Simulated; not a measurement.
# O6Ru2Sr4Cl2, r2SCAN: a self-consistent calculation at fixed positions

Program: an electronic-structure code (development build), plane waves with its own PAW datasets. The cell is a known structure type with other elements put in, then strained and with its atoms displaced. It was generated, and needn't be a real material.

## Input

Lengths are in Å, energies in eV and positions fractional. Keys for the starting density, mixing and convergence are left out.

```yaml
crystal:
  lattice:
    - [3.926901, -0.105527, 0.017197]
    - [-0.105527, 4.07928, -0.10899]
    - [0.063054, -0.39961, 14.550564]
  atoms:
    - { symbol: O, position: [0.255799, 0.253403, 0.064042] }
    - { symbol: O, position: [0.769142, 0.722413, 0.926738] }
    - { symbol: Ru, position: [0.203848, 0.241773, 0.20354] }
    - { symbol: Ru, position: [0.715307, 0.746579, 0.787588] }
    - { symbol: Sr, position: [0.744153, 0.720117, 0.340298] }
    - { symbol: Sr, position: [0.232865, 0.218431, 0.6497] }
    - { symbol: Sr, position: [0.737029, 0.741795, 0.090216] }
    - { symbol: Sr, position: [0.210731, 0.229807, 0.905857] }
    - { symbol: Cl, position: [0.180478, 0.237828, 0.42826] }
    - { symbol: Cl, position: [0.789063, 0.788266, 0.576281] }
    - { symbol: O, position: [0.241063, 0.751268, 0.227965] }
    - { symbol: O, position: [0.73589, 0.197605, 0.215319] }
    - { symbol: O, position: [0.777015, 0.237355, 0.7619] }
    - { symbol: O, position: [0.202396, 0.756857, 0.765359] }
kpoints:
  mp_grid: { grid: [5, 5, 2], shift: [0.5, 0.0, 0.5] }
magnetization:
  spin_polarized: false
scf:
  occupations: { method: fermi_dirac }
  lower_state_search: "off"
hamiltonian:
  pseudopotentials: { kind: paw }
  xc: r2scan
basis:
  ecutwfc: 500
```

## Result

- Free energy: -31594.8660 eV per cell, -2256.7761 eV per atom (its zero depends on the PAW datasets)
- Energy extrapolated to zero smearing: -31594.7794 eV per cell
- Valence electrons: 122
- k-points at the start of the run: 25
- Spin: not polarised

Electrons near each atom are the smooth valence density's integral over a sphere (radii in Å: O 0.95, Ru 1.40, Sr 1.40, Cl 1.28). The spheres may overlap, only waves up to 11 Å⁻¹ are summed, and the values aren't ionic charges.

| Atom | Electrons |
|---|---|
| O 1 | 5.65 |
| O 2 | 5.64 |
| Ru 3 | 15.57 |
| Ru 4 | 15.41 |
| Sr 5 | 8.03 |
| Sr 6 | 8.11 |
| Sr 7 | 8.07 |
| Sr 8 | 8.08 |
| Cl 9 | 6.26 |
| Cl 10 | 6.30 |
| O 11 | 5.70 |
| O 12 | 5.78 |
| O 13 | 5.70 |
| O 14 | 5.73 |

Long-wave Fourier components of the smooth valence density, as its integral over the cell times exp(-iG·r), in electrons:

| h k l | d, Å | Re | Im |
|---|---|---|---|
| 0 0 1 | 14.534 | 15.2 | 0.75 |
| 0 0 2 | 7.267 | -31.5 | -3.46 |
| 0 0 3 | 4.845 | -14.2 | -1.19 |
| 0 1 0 | 4.071 | 3.80 | 0.12 |
| 0 1 -1 | 3.976 | 12.6 | -1.15 |
| 1 0 0 | 3.923 | 8.07 | 0.76 |
| 0 1 1 | 3.866 | -15.4 | 0.25 |
| 1 0 1 | 3.794 | -15.0 | -1.30 |
| 1 0 -1 | 3.781 | 12.3 | 1.11 |
| 0 1 -2 | 3.636 | 10.7 | 1.10 |
| 0 0 4 | 3.634 | 7.81 | 2.87 |
| 0 1 2 | 3.473 | -14.2 | -5.41 |
| 1 0 2 | 3.462 | -11.3 | -1.62 |
| 1 0 -2 | 3.442 | 10.4 | -1.20 |

This state isn't known to be the ground state.
